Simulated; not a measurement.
# Ru2LiO6Os3, PBE: a self-consistent calculation at fixed positions

Program: an electronic-structure code (development build), plane waves with its own PAW datasets. The cell is a known structure type with other elements put in, then strained and with its atoms displaced. It was generated, and needn't be a real material.

## Input

Lengths are in Å, energies in eV and positions fractional. Keys for the starting density, mixing and convergence are left out.

```yaml
crystal:
  lattice:
    - [2.503927, 4.264945, 0.001374]
    - [2.510874, -4.268963, -0.078198]
    - [1.788827, -0.056687, -6.075759]
  atoms:
    - { symbol: Ru, position: [0.32437, 0.661418, 0.997144] }
    - { symbol: Ru, position: [0.663113, 0.34235, 0.999247] }
    - { symbol: Li, position: [0.007539, 0.992861, 0.997121] }
    - { symbol: O, position: [0.381692, 0.38036, 0.858165] }
    - { symbol: O, position: [0.608862, 0.611469, 0.155686] }
    - { symbol: O, position: [0.711414, 0.079997, 0.842015] }
    - { symbol: O, position: [0.919784, 0.276844, 0.176438] }
    - { symbol: O, position: [0.275244, 0.934966, 0.169159] }
    - { symbol: O, position: [0.064636, 0.721058, 0.84165] }
    - { symbol: Os, position: [0.815929, 0.167912, 0.504481] }
    - { symbol: Os, position: [0.18028, 0.820108, 0.504691] }
    - { symbol: Os, position: [0.497828, 0.498488, 0.505055] }
kpoints:
  mp_grid: { grid: [4, 4, 3], shift: [0.0, 0.0, 0.0] }
magnetization:
  spin_polarized: false
scf:
  occupations: { method: tetrahedron }
  lower_state_search: "off"
hamiltonian:
  pseudopotentials: { kind: paw }
  xc: pbe
basis:
  ecutwfc: 420
```

## Result

- Free energy: -49510.0425 eV per cell, -4125.8369 eV per atom (its zero depends on the PAW datasets)
- Valence electrons: 119
- k-points at the start of the run: 26
- Spin: not polarised

Electrons near each atom are the smooth valence density's integral over a sphere (radii in Å: Ru 1.40, Li 1.40, O 0.95, Os 1.40). The spheres may overlap, only waves up to 11 Å⁻¹ are summed, and the values aren't ionic charges.

| Atom | Electrons |
|---|---|
| Ru 1 | 16.55 |
| Ru 2 | 16.81 |
| Li 3 | 4.51 |
| O 4 | 5.90 |
| O 5 | 5.83 |
| O 6 | 5.84 |
| O 7 | 5.81 |
| O 8 | 5.80 |
| O 9 | 5.90 |
| Os 10 | 14.80 |
| Os 11 | 14.77 |
| Os 12 | 14.64 |

Long-wave Fourier components of the smooth valence density, as its integral over the cell times exp(-iG·r), in electrons:

| h k l | d, Å | Re | Im |
|---|---|---|---|
| 0 0 1 | 6.047 | 6.93 | 0.76 |
| 1 -1 0 | 4.266 | -14.0 | -1.15 |
| 1 0 0 | 4.183 | -12.0 | -0.49 |
| 0 1 0 | 4.169 | -11.8 | -0.07 |
| 0 1 1 | 3.964 | -9.64 | -0.42 |
| 1 0 1 | 3.932 | -7.27 | -0.81 |
| 1 -1 -1 | 3.517 | -6.01 | -1.21 |
| 1 -1 1 | 3.456 | -5.57 | -2.00 |
| 1 0 -1 | 3.096 | -7.62 | -0.37 |
| 0 1 -1 | 3.070 | -8.74 | -0.04 |
| 0 0 2 | 3.023 | 37.4 | -0.14 |
| 0 1 2 | 2.835 | -8.16 | 0.62 |
| 1 0 2 | 2.807 | -8.18 | -0.64 |
| 1 1 1 | 2.494 | -20.0 | 0.58 |

This state isn't known to be the ground state.
